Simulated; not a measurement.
# Co2RbO6Na7, PBEsol: a self-consistent calculation at fixed positions

Program: an electronic-structure code (development build), plane waves with its own PAW datasets. The cell is strained, with displaced atoms. It was generated, and needn't be a real material.

## Input

Lengths are in Å, energies in eV and positions fractional. Keys for the starting density, mixing and convergence are left out.

```yaml
crystal:
  lattice:
    - [0.008552, 4.345493, -0.004058]
    - [5.365149, -2.162147, -0.004126]
    - [0.204794, 0.01032, -10.621475]
  atoms:
    - { symbol: Co, position: [0.591178, 0.169461, 0.758939] }
    - { symbol: Co, position: [0.419763, 0.819491, 0.242286] }
    - { symbol: Rb, position: [0.999981, 0.00624, 0.999661] }
    - { symbol: O, position: [0.668333, 0.347519, 0.605266] }
    - { symbol: O, position: [0.346647, 0.662873, 0.394452] }
    - { symbol: O, position: [0.310983, 0.633951, 0.104686] }
    - { symbol: O, position: [0.688953, 0.373784, 0.89244] }
    - { symbol: Na, position: [0.258425, 0.538173, 0.898557] }
    - { symbol: Na, position: [0.729595, 0.456729, 0.101991] }
    - { symbol: Na, position: [0.499907, 0.002745, 0.504349] }
    - { symbol: Na, position: [0.866193, 0.699726, 0.717639] }
    - { symbol: Na, position: [0.141397, 0.302206, 0.274521] }
    - { symbol: O, position: [0.396826, 0.823125, 0.731943] }
    - { symbol: O, position: [0.587672, 0.168398, 0.268272] }
    - { symbol: Na, position: [0.229713, 0.466961, 0.59208] }
    - { symbol: Na, position: [0.755059, 0.524373, 0.403789] }
kpoints:
  mp_grid: { grid: [5, 4, 2], shift: [0.5, 0.5, 0.0] }
magnetization:
  spin_polarized: false
scf:
  occupations: { method: fermi_dirac }
  lower_state_search: "off"
hamiltonian:
  pseudopotentials: { kind: paw }
  xc: pbesol
basis:
  ecutwfc: 420
```

## Result

- Free energy: -27100.7325 eV per cell, -1693.7958 eV per atom (its zero depends on the PAW datasets)
- Energy extrapolated to zero smearing: -27100.4284 eV per cell
- Valence electrons: 142
- k-points at the start of the run: 20
- Spin: not polarised

Electrons near each atom are the smooth valence density's integral over a sphere (radii in Å: Co 1.39, Rb 1.40, O 0.95, Na 1.40). The spheres may overlap, only waves up to 11 Å⁻¹ are summed, and the values aren't ionic charges.

| Atom | Electrons |
|---|---|
| Co 1 | 17.26 |
| Co 2 | 17.45 |
| Rb 3 | 7.46 |
| O 4 | 5.62 |
| O 5 | 5.64 |
| O 6 | 5.61 |
| O 7 | 5.60 |
| Na 8 | 8.50 |
| Na 9 | 8.48 |
| Na 10 | 8.51 |
| Na 11 | 8.54 |
| Na 12 | 8.49 |
| O 13 | 5.58 |
| O 14 | 5.57 |
| Na 15 | 8.52 |
| Na 16 | 8.52 |

Long-wave Fourier components of the smooth valence density, as its integral over the cell times exp(-iG·r), in electrons:

| h k l | d, Å | Re | Im |
|---|---|---|---|
| 0 0 1 | 10.621 | -3.59 | 0.05 |
| 0 1 0 | 5.368 | -16.2 | -0.03 |
| 0 0 2 | 5.311 | -25.7 | -0.69 |
| 0 1 1 | 4.831 | 11.4 | 0.46 |
| 0 1 -1 | 4.752 | -13.1 | -1.15 |
| 1 0 0 | 4.034 | -34.8 | 0.48 |
| 1 -1 0 | 4.023 | -37.0 | 1.30 |
| 0 1 2 | 3.814 | -10.5 | -0.90 |
| 1 0 1 | 3.783 | -3.69 | 1.38 |
| 1 -1 -1 | 3.769 | -8.88 | 2.38 |
| 1 0 -1 | 3.759 | 23.6 | -2.07 |
| 1 -1 1 | 3.755 | 24.8 | -1.39 |
| 0 1 -2 | 3.737 | -15.4 | -0.64 |
| 0 0 3 | 3.540 | 2.34 | 1.25 |

This state isn't known to be the ground state.
